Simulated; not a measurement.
# C4O8, a composed functional: a self-consistent calculation at fixed positions

Program: an electronic-structure code (development build), plane waves with its own PAW datasets. The cell matches entry 1010496 of the Crystallography Open Database, at 1.000 times its volume per atom.

## Input

Lengths are in Å, energies in eV and positions fractional. Keys for the starting density, mixing and convergence are left out.

```yaml
crystal:
  lattice:
    - [5.63, 0.0, 0.0]
    - [0.0, 5.63, 0.0]
    - [0.0, 0.0, 5.63]
  atoms:
    - { symbol: C, position: [0.0, 0.0, 0.0] }
    - { symbol: C, position: [0.5, 0.0, 0.5] }
    - { symbol: C, position: [0.5, 0.5, 0.0] }
    - { symbol: C, position: [0.0, 0.5, 0.5] }
    - { symbol: O, position: [0.1083, 0.1083, 0.1083] }
    - { symbol: O, position: [0.3917, 0.8917, 0.6083] }
    - { symbol: O, position: [0.6083, 0.3917, 0.8917] }
    - { symbol: O, position: [0.8917, 0.6083, 0.3917] }
    - { symbol: O, position: [0.8917, 0.8917, 0.8917] }
    - { symbol: O, position: [0.6083, 0.1083, 0.3917] }
    - { symbol: O, position: [0.3917, 0.6083, 0.1083] }
    - { symbol: O, position: [0.1083, 0.3917, 0.6083] }
kpoints:
  mp_grid: { grid: [3, 3, 3], shift: [0.0, 0.0, 0.0] }
magnetization:
  spin_polarized: false
scf:
  occupations: { method: fermi_dirac, width: 0.0713 }
  lower_state_search: "off"
hamiltonian:
  pseudopotentials: { kind: paw }
  xc: { exchange: { b88: 0.46, rpbe: 0.54 }, correlation: pbe }
basis:
  ecutwfc: 420
```

## Result

- Free energy: -5549.5408 eV per cell, -462.4617 eV per atom (its zero depends on the PAW datasets)
- Energy extrapolated to zero smearing: -5549.5408 eV per cell
- Valence electrons: 64
- k-points at the start of the run: 4
- Spin: not polarised

Electrons near each atom are the smooth valence density's integral over a sphere (radii in Å: C 1.06, O 0.95). The spheres may overlap, only waves up to 11 Å⁻¹ are summed, and the values aren't ionic charges.

| Atom | Electrons |
|---|---|
| C 1 | 7.27 |
| C 2 | 7.27 |
| C 3 | 7.27 |
| C 4 | 7.27 |
| O 5 | 6.27 |
| O 6 | 6.27 |
| O 7 | 6.27 |
| O 8 | 6.27 |
| O 9 | 6.27 |
| O 10 | 6.27 |
| O 11 | 6.27 |
| O 12 | 6.27 |

Long-wave Fourier components of the smooth valence density, as its integral over the cell times exp(-iG·r), in electrons:

| h k l | d, Å | Re | Im |
|---|---|---|---|
| 1 1 1 | 3.251 | 26.4 | 0.00 |
| 1 1 -1 | 3.251 | 26.4 | 0.00 |
| 1 -1 1 | 3.251 | 26.4 | 0.00 |
| 1 -1 -1 | 3.251 | 26.4 | 0.00 |
| 0 0 2 | 2.815 | 14.9 | 0.00 |
| 0 2 0 | 2.815 | 14.9 | 0.00 |
| 2 0 0 | 2.815 | 14.9 | 0.00 |
| 0 2 1 | 2.518 | -19.4 | 0.00 |
| 0 2 -1 | 2.518 | 19.4 | 0.00 |
| 1 0 2 | 2.518 | -19.4 | 0.00 |
| 1 0 -2 | 2.518 | 19.4 | 0.00 |
| 2 1 0 | 2.518 | -19.4 | 0.00 |
| 2 -1 0 | 2.518 | 19.4 | 0.00 |
| 1 1 2 | 2.298 | -13.9 | 0.00 |

This state isn't known to be the ground state.
